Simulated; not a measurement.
# Ni4Se8, r2SCAN +U: a self-consistent calculation at fixed positions

Program: an electronic-structure code (development build), plane waves with its own PAW datasets. The cell is a crystal's, with a point defect. It was generated, and needn't be a real material.

## Input

Lengths are in Å, energies in eV and positions fractional. Keys for the starting density, mixing and convergence are left out.

```yaml
crystal:
  lattice:
    - [6.029059, 0.030911, -0.071986]
    - [0.030911, 5.945106, -0.067445]
    - [-0.071986, -0.067445, 6.013545]
  atoms:
    - { symbol: Ni, position: [0.016386, 0.010042, 0.996618] }
    - { symbol: Ni, position: [0.497203, 0.002184, 0.516166] }
    - { symbol: Ni, position: [0.507712, 0.491222, 0.024032] }
    - { symbol: Se, position: [0.990498, 0.493655, 0.505273] }
    - { symbol: Se, position: [0.37437, 0.378107, 0.389831] }
    - { symbol: Se, position: [0.137349, 0.598583, 0.904517] }
    - { symbol: Se, position: [0.878107, 0.10753, 0.627975] }
    - { symbol: Se, position: [0.620532, 0.890866, 0.111359] }
    - { symbol: Se, position: [0.640928, 0.597985, 0.630035] }
    - { symbol: Se, position: [0.886255, 0.38471, 0.1435] }
    - { symbol: Se, position: [0.117439, 0.880705, 0.397039] }
    - { symbol: Ni, position: [0.375126, 0.119735, 0.917952] }
  symmetry: { detect: false, time_reversal: true }
kpoints:
  mp_grid: { grid: [3, 3, 3], shift: [0.0, 0.5, 0.5] }
magnetization:
  spin_polarized: true
scf:
  occupations: { method: methfessel_paxton, width: 0.1339 }
  lower_state_search: "off"
hamiltonian:
  pseudopotentials: { kind: paw }
  xc: r2scan
  hubbard:
    projectors: all-electron-ortho-atomic
    sites: [{ species: Ni, l: d, u_eff: 3.79 }]
total_charge: -1
basis:
  ecutwfc: 500
```

## Result

- Free energy: -67186.3129 eV per cell, -5598.8594 eV per atom (its zero depends on the PAW datasets)
- Energy extrapolated to zero smearing: -67186.3126 eV per cell
- Valence electrons: 201
- k-points at the start of the run: 14
- Spin: collinear

Electrons near each atom are the smooth valence density's integral over a sphere (radii in Å: Ni 1.38, Se 1.40). The spheres may overlap, only waves up to 11 Å⁻¹ are summed, and the values aren't ionic charges. The spin moments are the program's own, from other spheres that don't overlap.

| Atom | Electrons | Spin moment, μB |
|---|---|---|
| Ni 1 | 17.62 | 0.96 |
| Ni 2 | 17.57 | -0.98 |
| Ni 3 | 17.69 | -0.96 |
| Se 4 | 15.43 | 0.01 |
| Se 5 | 15.22 | 0.05 |
| Se 6 | 15.15 | 0.07 |
| Se 7 | 15.19 | 0.02 |
| Se 8 | 15.20 | 0.01 |
| Se 9 | 15.21 | 0.05 |
| Se 10 | 15.27 | 0.06 |
| Se 11 | 15.16 | 0.01 |
| Ni 12 | 17.52 | -0.90 |

Long-wave Fourier components of the smooth valence density, as its integral over the cell times exp(-iG·r), in electrons:

| h k l | d, Å | Re | Im |
|---|---|---|---|
| 1 0 0 | 6.027 | -2.98 | -2.53 |
| 0 0 1 | 6.011 | 6.44 | -1.24 |
| 0 1 0 | 5.944 | 3.08 | -7.01 |
| 1 0 -1 | 4.308 | -1.22 | -6.06 |
| 0 1 -1 | 4.275 | 0.88 | -7.04 |
| 1 1 0 | 4.253 | -1.98 | -1.88 |
| 1 -1 0 | 4.211 | 3.06 | -5.49 |
| 1 0 1 | 4.207 | -3.85 | -5.79 |
| 0 1 1 | 4.180 | -0.22 | 1.60 |
| 1 1 -1 | 3.527 | 12.4 | 0.49 |
| 1 -1 -1 | 3.450 | 17.7 | -0.36 |
| 1 -1 1 | 3.448 | 17.9 | 1.63 |
| 1 1 1 | 3.420 | 13.4 | -1.06 |
| 2 0 0 | 3.014 | 51.1 | 0.64 |

This state isn't known to be the ground state.
